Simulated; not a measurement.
# O4V8, PBE: a self-consistent calculation at fixed positions

Program: an electronic-structure code (development build), plane waves with its own PAW datasets. The cell is a known structure type with other elements put in, then strained and with its atoms displaced. It was generated, and needn't be a real material.

## Input

Lengths are in Å, energies in eV and positions fractional. Keys for the starting density, mixing and convergence are left out.

```yaml
crystal:
  lattice:
    - [4.660795, -0.044893, 0.12532]
    - [-0.057124, 6.074832, 0.011721]
    - [0.137891, 0.010136, 4.91802]
  atoms:
    - { symbol: O, position: [0.996455, 0.382917, 0.247315] }
    - { symbol: O, position: [0.528951, 0.153762, 0.729156] }
    - { symbol: O, position: [0.037637, 0.650849, 0.761867] }
    - { symbol: O, position: [0.533667, 0.889205, 0.262447] }
    - { symbol: V, position: [0.268614, 0.10526, 0.05934] }
    - { symbol: V, position: [0.250923, 0.421911, 0.630313] }
    - { symbol: V, position: [0.768703, 0.401273, 0.938459] }
    - { symbol: V, position: [0.770682, 0.137316, 0.436019] }
    - { symbol: V, position: [0.757281, 0.891692, 0.928828] }
    - { symbol: V, position: [0.755923, 0.628199, 0.407587] }
    - { symbol: V, position: [0.262178, 0.637154, 0.120049] }
    - { symbol: V, position: [0.228074, 0.903633, 0.557691] }
kpoints:
  mp_grid: { grid: [4, 3, 4], shift: [0.0, 0.5, 0.0] }
magnetization:
  spin_polarized: false
scf:
  occupations: { method: fermi_dirac }
  lower_state_search: "off"
hamiltonian:
  pseudopotentials: { kind: paw }
  xc: pbe
basis:
  ecutwfc: 420
```

## Result

- Free energy: -25571.3858 eV per cell, -2130.9488 eV per atom (its zero depends on the PAW datasets)
- Energy extrapolated to zero smearing: -25571.1760 eV per cell
- Valence electrons: 128
- k-points at the start of the run: 26
- Spin: not polarised

Electrons near each atom are the smooth valence density's integral over a sphere (radii in Å: O 0.95, V 1.40). The spheres may overlap, only waves up to 11 Å⁻¹ are summed, and the values aren't ionic charges.

| Atom | Electrons |
|---|---|
| O 1 | 5.79 |
| O 2 | 5.81 |
| O 3 | 5.82 |
| O 4 | 5.83 |
| V 5 | 12.41 |
| V 6 | 12.64 |
| V 7 | 12.59 |
| V 8 | 12.93 |
| V 9 | 12.56 |
| V 10 | 12.48 |
| V 11 | 12.50 |
| V 12 | 12.57 |

Long-wave Fourier components of the smooth valence density, as its integral over the cell times exp(-iG·r), in electrons:

| h k l | d, Å | Re | Im |
|---|---|---|---|
| 0 1 0 | 6.074 | 0.04 | 2.69 |
| 0 0 1 | 4.912 | 0.64 | -1.09 |
| 1 0 0 | 4.655 | 2.96 | 0.94 |
| 0 1 1 | 3.829 | 3.89 | -1.08 |
| 0 1 -1 | 3.811 | -5.33 | 0.05 |
| 1 -1 0 | 3.729 | -14.8 | -0.82 |
| 1 1 0 | 3.661 | -8.28 | 1.67 |
| 1 0 1 | 3.476 | 1.56 | 1.08 |
| 1 0 -1 | 3.290 | -4.09 | -1.03 |
| 0 2 0 | 3.037 | 9.65 | -1.74 |
| 1 -1 1 | 3.031 | 10.3 | 1.69 |
| 1 1 1 | 3.002 | -21.0 | -1.38 |
| 1 -1 -1 | 2.913 | -8.17 | -4.05 |
| 1 1 -1 | 2.873 | 10.9 | -1.89 |

This state isn't known to be the ground state.
